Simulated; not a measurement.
# Eu4Y2Si6, r2SCAN: a self-consistent calculation at fixed positions

Program: an electronic-structure code (development build), plane waves with its own PAW datasets. The cell is a known structure type with other elements put in, at an estimated volume. It was generated, and needn't be a real material.

## Input

Lengths are in Å, energies in eV and positions fractional. Keys for the starting density, mixing and convergence are left out.

```yaml
crystal:
  lattice:
    - [4.343654, 7.523427, 0.0]
    - [-4.343654, 7.523427, 0.0]
    - [0.0, 0.0, 4.551887]
  atoms:
    - { symbol: Eu, position: [0.5, 0.5, 0.0] }
    - { symbol: Eu, position: [0.5, 0.0, 0.0] }
    - { symbol: Eu, position: [0.0, 0.5, 0.0] }
    - { symbol: "Y", position: [0.3333, 0.3334, 0.5] }
    - { symbol: "Y", position: [0.6666, 0.6667, 0.5] }
    - { symbol: Si, position: [0.16376, 0.16376, 0.5] }
    - { symbol: Si, position: [0.83624, 0.32752, 0.5] }
    - { symbol: Si, position: [0.67248, 0.16376, 0.5] }
    - { symbol: Si, position: [0.83624, 0.83624, 0.5] }
    - { symbol: Si, position: [0.16376, 0.67248, 0.5] }
    - { symbol: Si, position: [0.32752, 0.83624, 0.5] }
    - { symbol: Eu, position: [0.0, 0.0, 0.0] }
kpoints:
  mp_grid: { grid: [3, 3, 4], shift: [0.0, 0.0, 0.5] }
magnetization:
  spin_polarized: false
scf:
  occupations: { method: fermi_dirac }
  lower_state_search: standard
hamiltonian:
  pseudopotentials: { kind: paw }
  xc: r2scan
basis:
  ecutwfc: 500
```

## Result

- Free energy: -46648.2602 eV per cell, -3887.3550 eV per atom (its zero depends on the PAW datasets)
- Energy extrapolated to zero smearing: -46647.9811 eV per cell
- Valence electrons: 114
- k-points at the start of the run: 18 (the crystal's symmetry wasn't imposed)
- Spin: not polarised

Electrons near each atom are the smooth valence density's integral over a sphere (radii in Å: Eu 1.40, Y 1.40, Si 1.40). The spheres may overlap, only waves up to 11 Å⁻¹ are summed, and the values aren't ionic charges.

| Atom | Electrons |
|---|---|
| Eu 1 | 14.68 |
| Eu 2 | 14.68 |
| Eu 3 | 14.68 |
| Y 4 | 9.26 |
| Y 5 | 9.26 |
| Si 6 | 3.40 |
| Si 7 | 3.40 |
| Si 8 | 3.40 |
| Si 9 | 3.40 |
| Si 10 | 3.40 |
| Si 11 | 3.40 |
| Eu 12 | 14.63 |

Long-wave Fourier components of the smooth valence density, as its integral over the cell times exp(-iG·r), in electrons:

| h k l | d, Å | Re | Im |
|---|---|---|---|
| 0 1 0 | 7.523 | -5.88 | 0.00 |
| 1 0 0 | 7.523 | -5.88 | 0.00 |
| 1 1 0 | 7.523 | -5.88 | 0.00 |
| 0 0 1 | 4.552 | 21.5 | 0.00 |
| 1 -1 0 | 4.344 | 10.4 | 0.01 |
| 1 2 0 | 4.344 | 10.4 | 0.00 |
| 2 1 0 | 4.344 | 10.4 | 0.00 |
| 0 1 1 | 3.894 | 4.64 | 0.00 |
| 0 1 -1 | 3.894 | 4.63 | 0.00 |
| 1 0 1 | 3.894 | 4.64 | 0.00 |
| 1 0 -1 | 3.894 | 4.63 | 0.00 |
| 1 1 1 | 3.894 | 4.65 | 0.00 |
| 1 1 -1 | 3.894 | 4.65 | 0.00 |
| 0 2 0 | 3.762 | 33.3 | 0.00 |

This state isn't known to be the ground state.
